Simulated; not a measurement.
# S8Cu2K2Er4, PBE: a self-consistent calculation at fixed positions

Program: an electronic-structure code (development build), plane waves with its own PAW datasets. The cell is a known structure type with other elements put in, at an estimated volume. It was generated, and needn't be a real material.

## Input

Lengths are in Å, energies in eV and positions fractional. Keys for the starting density, mixing and convergence are left out.

```yaml
crystal:
  lattice:
    - [3.91324, 0.0, 0.0]
    - [1.95662, -6.623889, 0.0]
    - [0.0, 0.0, -13.635151]
  atoms:
    - { symbol: S, position: [0.4366, 0.1268, 0.75] }
    - { symbol: S, position: [0.5634, 0.8732, 0.25] }
    - { symbol: Cu, position: [0.8391, 0.3218, 0.75] }
    - { symbol: Cu, position: [0.1609, 0.6782, 0.25] }
    - { symbol: K, position: [0.1129, 0.7742, 0.75] }
    - { symbol: K, position: [0.8871, 0.2258, 0.25] }
    - { symbol: S, position: [0.73383, 0.53234, 0.8893] }
    - { symbol: S, position: [0.26617, 0.46766, 0.3893] }
    - { symbol: S, position: [0.26617, 0.46766, 0.1107] }
    - { symbol: S, position: [0.73383, 0.53234, 0.6107] }
    - { symbol: S, position: [0.0, 0.0, 0.0] }
    - { symbol: S, position: [0.0, 0.0, 0.5] }
    - { symbol: Er, position: [0.63439, 0.73122, 0.06445] }
    - { symbol: Er, position: [0.36561, 0.26878, 0.56445] }
    - { symbol: Er, position: [0.36561, 0.26878, 0.93555] }
    - { symbol: Er, position: [0.63439, 0.73122, 0.43555] }
kpoints:
  mp_grid: { grid: [5, 3, 2], shift: [0.0, 0.5, 0.5] }
magnetization:
  spin_polarized: false
scf:
  occupations: { method: cold, width: 0.1554 }
  lower_state_search: "off"
hamiltonian:
  pseudopotentials: { kind: paw }
  xc: pbe
basis:
  ecutwfc: 420
```

## Result

- Free energy: -71909.1080 eV per cell, -4494.3193 eV per atom (its zero depends on the PAW datasets)
- Energy extrapolated to zero smearing: -71909.1547 eV per cell
- Valence electrons: 192
- k-points at the start of the run: 8
- Spin: not polarised

Electrons near each atom are the smooth valence density's integral over a sphere (radii in Å: S 1.32, Cu 1.40, K 1.40, Er 1.40). The spheres may overlap, only waves up to 11 Å⁻¹ are summed, and the values aren't ionic charges.

| Atom | Electrons |
|---|---|
| S 1 | 5.44 |
| S 2 | 5.44 |
| Cu 3 | 18.68 |
| Cu 4 | 18.68 |
| K 5 | 7.87 |
| K 6 | 7.87 |
| S 7 | 5.42 |
| S 8 | 5.42 |
| S 9 | 5.42 |
| S 10 | 5.42 |
| S 11 | 5.34 |
| S 12 | 5.34 |
| Er 13 | 20.02 |
| Er 14 | 20.02 |
| Er 15 | 20.02 |
| Er 16 | 20.02 |

Long-wave Fourier components of the smooth valence density, as its integral over the cell times exp(-iG·r), in electrons:

| h k l | d, Å | Re | Im |
|---|---|---|---|
| 0 0 2 | 6.818 | 7.22 | 0.00 |
| 0 1 0 | 6.624 | -25.1 | 0.00 |
| 0 1 1 | 5.958 | 51.5 | 0.00 |
| 0 1 -1 | 5.958 | -51.5 | 0.00 |
| 0 1 2 | 4.751 | 6.32 | 0.00 |
| 0 1 -2 | 4.751 | 6.32 | 0.00 |
| 1 0 0 | 3.753 | -18.5 | 0.00 |
| 1 1 0 | 3.753 | -18.5 | 0.00 |
| 0 1 3 | 3.748 | 36.8 | 0.00 |
| 0 1 -3 | 3.748 | -36.8 | 0.00 |
| 1 0 1 | 3.618 | -5.98 | 0.00 |
| 1 0 -1 | 3.618 | 5.98 | 0.00 |
| 1 1 1 | 3.618 | 5.99 | 0.00 |
| 1 1 -1 | 3.618 | -5.99 | 0.00 |

This state isn't known to be the ground state.
